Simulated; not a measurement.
# DyO3, r2SCAN: a self-consistent calculation at fixed positions

Program: an electronic-structure code (development build), plane waves with its own PAW datasets. The system is an isolated atom, molecule or cluster in a periodic box.

## Input

Lengths are in Å, energies in eV and positions fractional. Keys for the starting density, mixing and convergence are left out.

```yaml
crystal:
  lattice:
    - [13.668521, 0.0, 0.0]
    - [0.0, 12.937845, 0.0]
    - [0.0, 0.0, 14.133288]
  atoms:
    - { symbol: Dy, position: [0.501824787, 0.462247386, 0.497302742] }
    - { symbol: O, position: [0.596907762, 0.54068936, 0.389836725] }
    - { symbol: O, position: [0.403092238, 0.574142794, 0.537589051] }
    - { symbol: O, position: [0.59471622, 0.425857206, 0.610163275] }
kpoints:
  mp_grid: { grid: [1, 1, 1], shift: [0.0, 0.0, 0.0] }
magnetization:
  spin_polarized: false
scf:
  occupations: { method: fermi_dirac, width: 0.035 }
  lower_state_search: standard
hamiltonian:
  pseudopotentials: { kind: paw }
  xc: r2scan
basis:
  ecutwfc: 500
```

## Result

- Free energy: -12310.3994 eV per cell, -3077.5998 eV per atom (its zero depends on the PAW datasets)
- Energy extrapolated to zero smearing: -12310.3815 eV per cell
- Valence electrons: 38
- k-points at the start of the run: 1
- Spin: not polarised

Electrons near each atom are the smooth valence density's integral over a sphere (radii in Å: Dy 1.40, O 0.95). The spheres may overlap, only waves up to 11 Å⁻¹ are summed, and the values aren't ionic charges.

| Atom | Electrons |
|---|---|
| Dy 1 | 18.00 |
| O 2 | 5.30 |
| O 3 | 5.39 |
| O 4 | 5.38 |

Long-wave Fourier components of the smooth valence density, as its integral over the cell times exp(-iG·r), in electrons:

| h k l | d, Å | Re | Im |
|---|---|---|---|
| 0 0 1 | 14.133 | -34.2 | 1.21 |
| 1 0 0 | 13.668 | -33.9 | 3.78 |
| 0 1 0 | 12.938 | -35.1 | -2.63 |
| 1 0 1 | 9.825 | 31.6 | -3.14 |
| 1 0 -1 | 9.825 | 29.9 | -1.24 |
| 0 1 1 | 9.543 | 33.7 | 1.64 |
| 0 1 -1 | 9.543 | 29.6 | 3.10 |
| 1 1 0 | 9.396 | 33.7 | -0.68 |
| 1 -1 0 | 9.396 | 29.0 | -6.45 |
| 1 1 1 | 7.825 | -33.2 | 1.91 |
| 1 1 -1 | 7.825 | -28.0 | -3.00 |
| 1 -1 1 | 7.825 | -25.7 | 3.43 |
| 1 -1 -1 | 7.825 | -27.1 | 6.10 |
| 0 0 2 | 7.067 | 24.8 | -2.22 |

This state isn't known to be the ground state.
